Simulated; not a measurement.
# C3Br8, a composed functional: a self-consistent calculation at fixed positions

Program: an electronic-structure code (development build), plane waves with its own PAW datasets. The system is an isolated atom, molecule or cluster in a periodic box.

## Input

Lengths are in Å, energies in eV and positions fractional. Keys for the starting density, mixing and convergence are left out.

```yaml
crystal:
  lattice:
    - [16.435879, 0.0, 0.0]
    - [0.0, 16.277421, 0.0]
    - [0.0, 0.0, 17.339968]
  atoms:
    - { symbol: C, position: [0.525731568, 0.470120691, 0.580700924] }
    - { symbol: C, position: [0.527042534, 0.519886041, 0.503797426] }
    - { symbol: C, position: [0.470107422, 0.494138573, 0.440170194] }
    - { symbol: Br, position: [0.412320197, 0.460660098, 0.623381646] }
    - { symbol: Br, position: [0.574083811, 0.360685411, 0.574402864] }
    - { symbol: Br, position: [0.589093841, 0.52932124, 0.66141642] }
    - { symbol: Br, position: [0.50921486, 0.639314589, 0.525547354] }
    - { symbol: Br, position: [0.642791953, 0.509442027, 0.461705357] }
    - { symbol: Br, position: [0.357208047, 0.528763986, 0.463002362] }
    - { symbol: Br, position: [0.470399214, 0.371954413, 0.42124822] }
    - { symbol: Br, position: [0.505278026, 0.546104891, 0.33858358] }
kpoints:
  mp_grid: { grid: [1, 1, 1], shift: [0, 0, 0] }
magnetization:
  spin_polarized: false
scf:
  occupations: { method: gaussian, width: 0.1477 }
hamiltonian:
  pseudopotentials: { kind: paw }
  xc:
    exchange: pbe
    correlation: pbe
    exx: { coeff: 0.397, omega: 0.338 }
basis:
  ecutwfc: 420
```

## Result

- Free energy: -23037.2000 eV per cell, -2094.2909 eV per atom (its zero depends on the PAW datasets)
- Valence electrons: 68
- k-points at the start of the run: 1
- Spin: not polarised

Electrons near each atom are the smooth valence density's integral over a sphere (radii in Å: C 1.06, Br 1.40). The spheres may overlap, only waves up to 11 Å⁻¹ are summed, and the values aren't ionic charges.

| Atom | Electrons |
|---|---|
| C 1 | 3.91 |
| C 2 | 4.14 |
| C 3 | 3.93 |
| Br 4 | 6.12 |
| Br 5 | 6.18 |
| Br 6 | 6.13 |
| Br 7 | 6.12 |
| Br 8 | 6.10 |
| Br 9 | 6.15 |
| Br 10 | 6.11 |
| Br 11 | 6.09 |

Long-wave Fourier components of the smooth valence density, as its integral over the cell times exp(-iG·r), in electrons:

| h k l | d, Å | Re | Im |
|---|---|---|---|
| 0 0 1 | 17.340 | -55.0 | 3.04 |
| 1 0 0 | 16.436 | -57.9 | 3.01 |
| 0 1 0 | 16.277 | -58.3 | -2.14 |
| 1 0 1 | 11.929 | 43.6 | -4.32 |
| 1 0 -1 | 11.929 | 49.4 | 0.36 |
| 0 1 1 | 11.868 | 48.2 | -0.52 |
| 0 1 -1 | 11.868 | 45.1 | 4.40 |
| 1 1 0 | 11.566 | 49.2 | -0.22 |
| 1 -1 0 | 11.566 | 48.9 | -4.21 |
| 1 1 1 | 9.622 | -38.5 | 1.60 |
| 1 1 -1 | 9.622 | -40.5 | -2.67 |
| 1 -1 1 | 9.622 | -35.0 | 4.81 |
| 1 -1 -1 | 9.622 | -41.8 | 1.47 |
| 0 0 2 | 8.670 | 27.0 | -3.09 |

This state isn't known to be the ground state.
